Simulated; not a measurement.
# Mn2Se2, LDA: a self-consistent calculation at fixed positions

Program: an electronic-structure code (development build), plane waves with its own PAW datasets. The cell is a known structure type with other elements put in, at an estimated volume. It was generated, and needn't be a real material.

## Input

Lengths are in Å, energies in eV and positions fractional. Keys for the starting density, mixing and convergence are left out.

```yaml
crystal:
  lattice:
    - [5.42722597, 2.71361298, 2.71361298]
    - [2.71361298, 5.42722597, 2.71361298]
    - [2.71361298, 2.71361298, 5.42722597]
  atoms:
    - { symbol: Mn, position: [0.0, 0.0, 0.0], spin: 5.0 }
    - { symbol: Mn, position: [0.5, 0.5, 0.5], spin: -5.0 }
    - { symbol: Se, position: [0.25, 0.25, 0.25] }
    - { symbol: Se, position: [0.75, 0.75, 0.75] }
kpoints:
  mp_grid: { grid: [6, 6, 6], shift: [0.5, 0.5, 0.5] }
magnetization:
  spin_polarized: true
scf:
  occupations: { method: fermi_dirac }
hamiltonian:
  pseudopotentials: { kind: paw }
  xc: lda
basis:
  ecutwfc: 420
```

## Result

- Free energy: -18449.1750 eV per cell, -4612.2937 eV per atom (its zero depends on the PAW datasets)
- Energy extrapolated to zero smearing: -18449.1695 eV per cell
- Valence electrons: 62
- k-points at the start of the run: 28
- Spin: collinear
- Total spin moment of the cell: about 0.0 μB

Electrons near each atom are the smooth valence density's integral over a sphere (radii in Å: Mn 1.40, Se 1.40). The spheres may overlap, only waves up to 11 Å⁻¹ are summed, and the values aren't ionic charges. The spin moments are the program's own, from other spheres that don't overlap.

| Atom | Electrons | Spin moment, μB |
|---|---|---|
| Mn 1 | 13.99 | 4.12 |
| Mn 2 | 13.99 | -4.12 |
| Se 3 | 15.11 | 0.00 |
| Se 4 | 15.11 | 0.00 |

Long-wave Fourier components of the smooth valence density, as its integral over the cell times exp(-iG·r), in electrons:

| h k l | d, Å | Re | Im |
|---|---|---|---|
| 0 1 1 | 3.133 | -1.26 | 0.00 |
| 1 0 1 | 3.133 | -1.26 | 0.00 |
| 1 1 0 | 3.133 | -1.26 | 0.00 |
| 2 2 2 | 3.133 | -1.25 | 0.00 |
| 2 1 1 | 2.714 | 39.7 | 0.00 |
| 1 1 2 | 2.714 | 39.7 | 0.00 |
| 1 2 1 | 2.714 | 39.7 | 0.00 |
| 0 1 -1 | 1.919 | 29.4 | 0.00 |
| 1 0 -1 | 1.919 | 29.4 | 0.00 |
| 1 -1 0 | 1.919 | 29.4 | 0.00 |
| 3 3 2 | 1.919 | 29.4 | 0.00 |
| 2 3 3 | 1.919 | 29.4 | 0.00 |
| 3 2 3 | 1.919 | 29.4 | 0.00 |
| 0 0 2 | 1.636 | -0.43 | 0.00 |

This state isn't known to be the ground state.
